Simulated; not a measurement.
# Cs3CoF6, PBE +U: a self-consistent calculation at fixed positions

Program: an electronic-structure code (development build), plane waves with its own PAW datasets. The cell is a known structure type with other elements put in, at an estimated volume. It was generated, and needn't be a real material.

## Input

Lengths are in Å, energies in eV and positions fractional. Keys for the starting density, mixing and convergence are left out.

```yaml
crystal:
  lattice:
    - [0.0, 4.65133376, 4.65133376]
    - [4.65133376, 0.0, 4.65133376]
    - [4.65133376, 4.65133376, 0.0]
  atoms:
    - { symbol: Cs, position: [0.75, 0.75, 0.75] }
    - { symbol: Cs, position: [0.25, 0.25, 0.25] }
    - { symbol: Cs, position: [0.0, 0.0, 0.0] }
    - { symbol: Co, position: [0.5, 0.5, 0.5] }
    - { symbol: F, position: [0.2965, 0.7035, 0.7035] }
    - { symbol: F, position: [0.7035, 0.2965, 0.7035] }
    - { symbol: F, position: [0.7035, 0.2965, 0.2965] }
    - { symbol: F, position: [0.2965, 0.7035, 0.2965] }
    - { symbol: F, position: [0.7035, 0.7035, 0.2965] }
    - { symbol: F, position: [0.2965, 0.2965, 0.7035] }
kpoints:
  mp_grid: { grid: [4, 4, 4], shift: [0.0, 0.0, 0.0] }
magnetization:
  spin_polarized: true
  magnetic_field: -92.24
scf:
  occupations: { method: fermi_dirac, width: 0.1286 }
hamiltonian:
  pseudopotentials: { kind: paw }
  xc: pbe
  hubbard: { projectors: atomic, sites: [{ species: Co, l: d, u_eff: 1.08 }] }
basis:
  ecutwfc: 420
```

## Result

- Free energy: -26995.8063 eV per cell, -2699.5806 eV per atom (its zero depends on the PAW datasets)
- Energy extrapolated to zero smearing: -26995.8046 eV per cell
- Valence electrons: 86
- k-points at the start of the run: 8
- Spin: collinear, with every site's spin moment under 0.01 μB

Electrons near each atom are the smooth valence density's integral over a sphere (radii in Å: Cs 1.40, Co 1.39, F 0.96). The spheres may overlap, only waves up to 11 Å⁻¹ are summed, and the values aren't ionic charges.

| Atom | Electrons |
|---|---|
| Cs 1 | 6.69 |
| Cs 2 | 6.69 |
| Cs 3 | 6.75 |
| Co 4 | 17.61 |
| F 5 | 6.69 |
| F 6 | 6.69 |
| F 7 | 6.69 |
| F 8 | 6.69 |
| F 9 | 6.69 |
| F 10 | 6.69 |

Eigenvalues of the Hubbard occupation matrices (spin up; spin down):

- Co 4 3d: 0.39 0.39 1.00 1.00 1.00; 0.39 0.39 1.00 1.00 1.00

Long-wave Fourier components of the smooth valence density, as its integral over the cell times exp(-iG·r), in electrons:

| h k l | d, Å | Re | Im |
|---|---|---|---|
| 0 1 0 | 5.371 | -20.3 | 0.00 |
| 1 0 0 | 5.371 | -20.3 | 0.00 |
| 1 1 1 | 5.371 | -20.3 | 0.00 |
| 0 0 1 | 5.371 | -20.3 | 0.00 |
| 0 1 1 | 4.651 | 24.1 | 0.00 |
| 1 0 1 | 4.651 | 24.1 | 0.00 |
| 1 1 0 | 4.651 | 24.1 | 0.00 |
| 1 1 2 | 3.289 | 15.8 | 0.00 |
| 1 2 1 | 3.289 | 15.8 | 0.00 |
| 1 -1 0 | 3.289 | 15.8 | 0.00 |
| 2 1 1 | 3.289 | 15.8 | 0.00 |
| 0 1 -1 | 3.289 | 15.8 | 0.00 |
| 1 0 -1 | 3.289 | 15.8 | 0.00 |
| 1 2 2 | 2.805 | -7.26 | 0.00 |

This state isn't known to be the ground state.
